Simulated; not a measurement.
# TlHg, PBE: a self-consistent calculation at fixed positions

Program: an electronic-structure code (development build), plane waves with its own PAW datasets. The cell matches entry 1523183 of the Crystallography Open Database, at 0.971 times its volume per atom.

## Input

Lengths are in Å, energies in eV and positions fractional. Keys for the starting density, mixing and convergence are left out.

```yaml
crystal:
  lattice:
    - [3.678956, 0.0, 0.0]
    - [0.0, 3.678956, 0.0]
    - [0.0, 0.0, 3.678956]
  atoms:
    - { symbol: Tl, position: [0.5, 0.5, 0.5] }
    - { symbol: Hg, position: [0.0, 0.0, 0.0] }
kpoints:
  mp_grid: { grid: [5, 5, 5], shift: [0.5, 0.5, 0.5] }
magnetization:
  spin_polarized: false
scf:
  occupations: { method: fermi_dirac }
  lower_state_search: "off"
hamiltonian:
  pseudopotentials: { kind: paw }
  xc: pbe
basis:
  ecutwfc: 420
```

## Result

- Free energy: -25257.4796 eV per cell, -12628.7398 eV per atom (its zero depends on the PAW datasets)
- Energy extrapolated to zero smearing: -25257.4591 eV per cell
- Valence electrons: 33
- k-points at the start of the run: 10
- Spin: not polarised

Electrons near each atom are the smooth valence density's integral over a sphere (radii in Å: Tl 1.40, Hg 1.40). The spheres may overlap, only waves up to 11 Å⁻¹ are summed, and the values aren't ionic charges.

| Atom | Electrons |
|---|---|
| Tl 1 | 11.28 |
| Hg 2 | 18.57 |

Long-wave Fourier components of the smooth valence density, as its integral over the cell times exp(-iG·r), in electrons:

| h k l | d, Å | Re | Im |
|---|---|---|---|
| 0 0 1 | 3.679 | 6.12 | 0.00 |
| 0 1 0 | 3.679 | 6.12 | 0.00 |
| 1 0 0 | 3.679 | 6.12 | 0.00 |
| 0 1 1 | 2.601 | 16.7 | 0.00 |
| 0 1 -1 | 2.601 | 16.7 | 0.00 |
| 1 0 1 | 2.601 | 16.7 | 0.00 |
| 1 0 -1 | 2.601 | 16.7 | 0.00 |
| 1 1 0 | 2.601 | 16.7 | 0.00 |
| 1 -1 0 | 2.601 | 16.7 | 0.00 |
| 1 1 1 | 2.124 | 4.23 | 0.00 |
| 1 1 -1 | 2.124 | 4.23 | 0.00 |
| 1 -1 1 | 2.124 | 4.23 | 0.00 |
| 1 -1 -1 | 2.124 | 4.23 | 0.00 |
| 0 0 2 | 1.839 | 9.94 | 0.00 |

This state isn't known to be the ground state.
